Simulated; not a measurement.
# CsIO3, a composed functional: a self-consistent calculation at fixed positions

Program: an electronic-structure code (development build), plane waves with its own PAW datasets. The cell is a known structure type with other elements put in, at an estimated volume. It was generated, and needn't be a real material.

## Input

Lengths are in Å, energies in eV and positions fractional. Keys for the starting density, mixing and convergence are left out.

```yaml
crystal:
  lattice:
    - [4.555783, 0.0, 0.0]
    - [0.0, 4.555783, 0.0]
    - [0.0, 0.0, 4.555783]
  atoms:
    - { symbol: Cs, position: [0.0, 0.0, 0.0] }
    - { symbol: I, position: [0.5, 0.5, 0.5] }
    - { symbol: O, position: [0.5, 0.5, 0.0] }
    - { symbol: O, position: [0.0, 0.5, 0.5] }
    - { symbol: O, position: [0.5, 0.0, 0.5] }
kpoints:
  mp_grid: { grid: [4, 4, 4], shift: [0.5, 0.5, 0.5] }
magnetization:
  spin_polarized: false
scf:
  occupations: { method: fermi_dirac }
  lower_state_search: "off"
hamiltonian:
  pseudopotentials: { kind: paw }
  xc: { exchange: r2scan, correlation: pbe }
basis:
  ecutwfc: 500
```

## Result

- Free energy: -14912.9803 eV per cell, -2982.5961 eV per atom (its zero depends on the PAW datasets)
- Energy extrapolated to zero smearing: -14912.9799 eV per cell
- Valence electrons: 44
- k-points at the start of the run: 4
- Spin: not polarised

Electrons near each atom are the smooth valence density's integral over a sphere (radii in Å: Cs 1.40, I 1.40, O 0.95). The spheres may overlap, only waves up to 11 Å⁻¹ are summed, and the values aren't ionic charges.

| Atom | Electrons |
|---|---|
| Cs 1 | 6.72 |
| I 2 | 14.61 |
| O 3 | 5.51 |
| O 4 | 5.51 |
| O 5 | 5.51 |

Long-wave Fourier components of the smooth valence density, as its integral over the cell times exp(-iG·r), in electrons:

| h k l | d, Å | Re | Im |
|---|---|---|---|
| 0 0 1 | 4.556 | -12.7 | 0.00 |
| 0 1 0 | 4.556 | -12.7 | 0.00 |
| 1 0 0 | 4.556 | -12.7 | 0.00 |
| 0 1 1 | 3.221 | 9.03 | 0.00 |
| 0 1 -1 | 3.221 | 9.03 | 0.00 |
| 1 0 1 | 3.221 | 9.03 | 0.00 |
| 1 0 -1 | 3.221 | 9.03 | 0.00 |
| 1 1 0 | 3.221 | 9.03 | 0.00 |
| 1 -1 0 | 3.221 | 9.03 | 0.00 |
| 1 1 1 | 2.630 | 5.51 | 0.00 |
| 1 1 -1 | 2.630 | 5.51 | 0.00 |
| 1 -1 1 | 2.630 | 5.51 | 0.00 |
| 1 -1 -1 | 2.630 | 5.51 | 0.00 |
| 0 0 2 | 2.278 | 19.4 | 0.00 |

This state isn't known to be the ground state.
